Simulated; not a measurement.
# Dy2Cl2O4H4, r2SCAN: a self-consistent calculation at fixed positions

Program: an electronic-structure code (development build), plane waves with its own PAW datasets. The cell is strained, with displaced atoms. It was generated, and needn't be a real material.

## Input

Lengths are in Å, energies in eV and positions fractional. Keys for the starting density, mixing and convergence are left out.

```yaml
crystal:
  lattice:
    - [5.92504, 0.051654, 0.127464]
    - [0.030404, 3.616349, 0.014528]
    - [-1.829302, 0.007994, 6.180827]
  atoms:
    - { symbol: Dy, position: [0.297732, 0.266678, 0.113361] }
    - { symbol: Dy, position: [0.708028, 0.761418, 0.906913] }
    - { symbol: Cl, position: [0.238452, 0.78487, 0.423912] }
    - { symbol: Cl, position: [0.788523, 0.214499, 0.548047] }
    - { symbol: O, position: [0.108368, 0.784278, 0.897919] }
    - { symbol: O, position: [0.869711, 0.247329, 0.073835] }
    - { symbol: H, position: [0.126677, 0.745617, 0.798103] }
    - { symbol: H, position: [0.897984, 0.27332, 0.236852] }
    - { symbol: O, position: [0.543776, 0.759936, 0.17565] }
    - { symbol: O, position: [0.42813, 0.28565, 0.85361] }
    - { symbol: H, position: [0.671296, 0.748812, 0.320695] }
    - { symbol: H, position: [0.345599, 0.253616, 0.698496] }
kpoints:
  mp_grid: { grid: [3, 5, 3], shift: [0.5, 0.5, 0.0] }
magnetization:
  spin_polarized: false
scf:
  occupations: { method: fermi_dirac }
  lower_state_search: standard
hamiltonian:
  pseudopotentials: { kind: paw }
  xc: r2scan
total_charge: 2
basis:
  ecutwfc: 500
```

## Result

- Free energy: -25757.3984 eV per cell, -2146.4499 eV per atom (its zero depends on the PAW datasets)
- Energy extrapolated to zero smearing: -25757.2512 eV per cell
- Valence electrons: 80
- k-points at the start of the run: 23
- Spin: not polarised

Electrons near each atom are the smooth valence density's integral over a sphere (radii in Å: Dy 1.40, Cl 1.28, O 0.95, H 0.66). The spheres may overlap, only waves up to 11 Å⁻¹ are summed, and the values aren't ionic charges.

| Atom | Electrons |
|---|---|
| Dy 1 | 17.76 |
| Dy 2 | 17.67 |
| Cl 3 | 6.04 |
| Cl 4 | 5.99 |
| O 5 | 6.10 |
| O 6 | 5.84 |
| H 7 | 2.08 |
| H 8 | 0.89 |
| O 9 | 5.82 |
| O 10 | 5.87 |
| H 11 | 0.86 |
| H 12 | 0.94 |

Long-wave Fourier components of the smooth valence density, as its integral over the cell times exp(-iG·r), in electrons:

| h k l | d, Å | Re | Im |
|---|---|---|---|
| 0 0 1 | 6.219 | 31.8 | -2.40 |
| 1 0 0 | 5.717 | -9.38 | -0.44 |
| 1 0 -1 | 4.900 | 6.77 | -1.66 |
| 1 0 1 | 3.746 | -17.5 | 3.14 |
| 0 1 0 | 3.616 | 1.67 | 0.10 |
| 0 1 1 | 3.136 | -11.2 | 0.96 |
| 0 1 -1 | 3.116 | 8.45 | -0.60 |
| 0 0 2 | 3.109 | 10.5 | 1.91 |
| 1 0 -2 | 3.095 | 15.5 | 3.88 |
| 1 1 0 | 3.082 | -12.7 | 1.95 |
| 1 -1 0 | 3.031 | 16.2 | 2.14 |
| 1 1 -1 | 2.924 | -12.4 | 1.13 |
| 2 0 -1 | 2.903 | -13.8 | -0.44 |
| 1 -1 -1 | 2.896 | 14.4 | -0.41 |

This state isn't known to be the ground state.
